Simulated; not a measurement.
# CeCu5, PBE +U: a self-consistent calculation at fixed positions

Program: an electronic-structure code (development build), plane waves with its own PAW datasets. The cell matches entry 1524545 of the Crystallography Open Database, at 0.986 times its volume per atom.

## Input

Lengths are in Å, energies in eV and positions fractional. Keys for the starting density, mixing and convergence are left out.

```yaml
crystal:
  lattice:
    - [5.10705019, 0.0, 0.0]
    - [-2.55352509, 4.42283884, 0.0]
    - [0.0, 0.0, 4.10475053]
  atoms:
    - { symbol: Ce, position: [0.0, 0.0, 0.0], spin: 1.0 }
    - { symbol: Cu, position: [0.3333, 0.6667, 0.0], spin: 1.0 }
    - { symbol: Cu, position: [0.6666, 0.3333, 0.0], spin: 1.0 }
    - { symbol: Cu, position: [0.5, 0.0, 0.5], spin: 1.0 }
    - { symbol: Cu, position: [0.5, 0.5, 0.5], spin: 1.0 }
    - { symbol: Cu, position: [0.0, 0.5, 0.5], spin: 1.0 }
kpoints:
  mp_grid: { grid: [4, 4, 5], shift: [0.0, 0.0, 0.5] }
magnetization:
  spin_polarized: true
scf:
  occupations: { method: fermi_dirac }
hamiltonian:
  pseudopotentials: { kind: paw }
  xc: pbe
  hubbard:
    projectors: all-electron-ortho-atomic
    sites:
      - { species: Ce, l: f, u_eff: 6.75 }
      - { species: Cu, l: d, u_eff: 2.33 }
basis:
  ecutwfc: 420
```

## Result

- Free energy: -39700.1581 eV per cell, -6616.6930 eV per atom (its zero depends on the PAW datasets)
- Energy extrapolated to zero smearing: -39700.0854 eV per cell
- Valence electrons: 107
- k-points at the start of the run: 42 (the crystal's symmetry wasn't imposed)
- Spin: collinear
- Total spin moment of the cell: about 1.2 μB

Electrons near each atom are the smooth valence density's integral over a sphere (radii in Å: Ce 1.40, Cu 1.40). The spheres may overlap, only waves up to 11 Å⁻¹ are summed, and the values aren't ionic charges. The spin moments are the program's own, from other spheres that don't overlap.

| Atom | Electrons | Spin moment, μB |
|---|---|---|
| Ce 1 | 9.41 | 1.00 |
| Cu 2 | 18.74 | 0.01 |
| Cu 3 | 18.74 | 0.01 |
| Cu 4 | 18.75 | 0.01 |
| Cu 5 | 18.75 | 0.01 |
| Cu 6 | 18.75 | 0.01 |

Long-wave Fourier components of the smooth valence density, as its integral over the cell times exp(-iG·r), in electrons:

| h k l | d, Å | Re | Im |
|---|---|---|---|
| 0 1 0 | 4.423 | -25.9 | 0.00 |
| 1 0 0 | 4.423 | -25.9 | -0.01 |
| 1 -1 0 | 4.423 | -25.9 | -0.01 |
| 0 0 1 | 4.105 | -9.39 | 0.00 |
| 0 1 1 | 3.009 | 4.60 | 0.00 |
| 0 1 -1 | 3.009 | 4.60 | 0.00 |
| 1 0 1 | 3.009 | 4.59 | 0.00 |
| 1 0 -1 | 3.009 | 4.59 | 0.00 |
| 1 -1 1 | 3.009 | 4.59 | 0.00 |
| 1 -1 -1 | 3.009 | 4.59 | 0.00 |
| 1 1 0 | 2.554 | 16.7 | 0.01 |
| 1 -2 0 | 2.554 | 16.7 | 0.01 |
| 2 -1 0 | 2.554 | 16.7 | 0.02 |
| 0 2 0 | 2.211 | 26.7 | 0.00 |

This state isn't known to be the ground state. An open f shell has many self-consistent states, and a run often ends in a higher one.
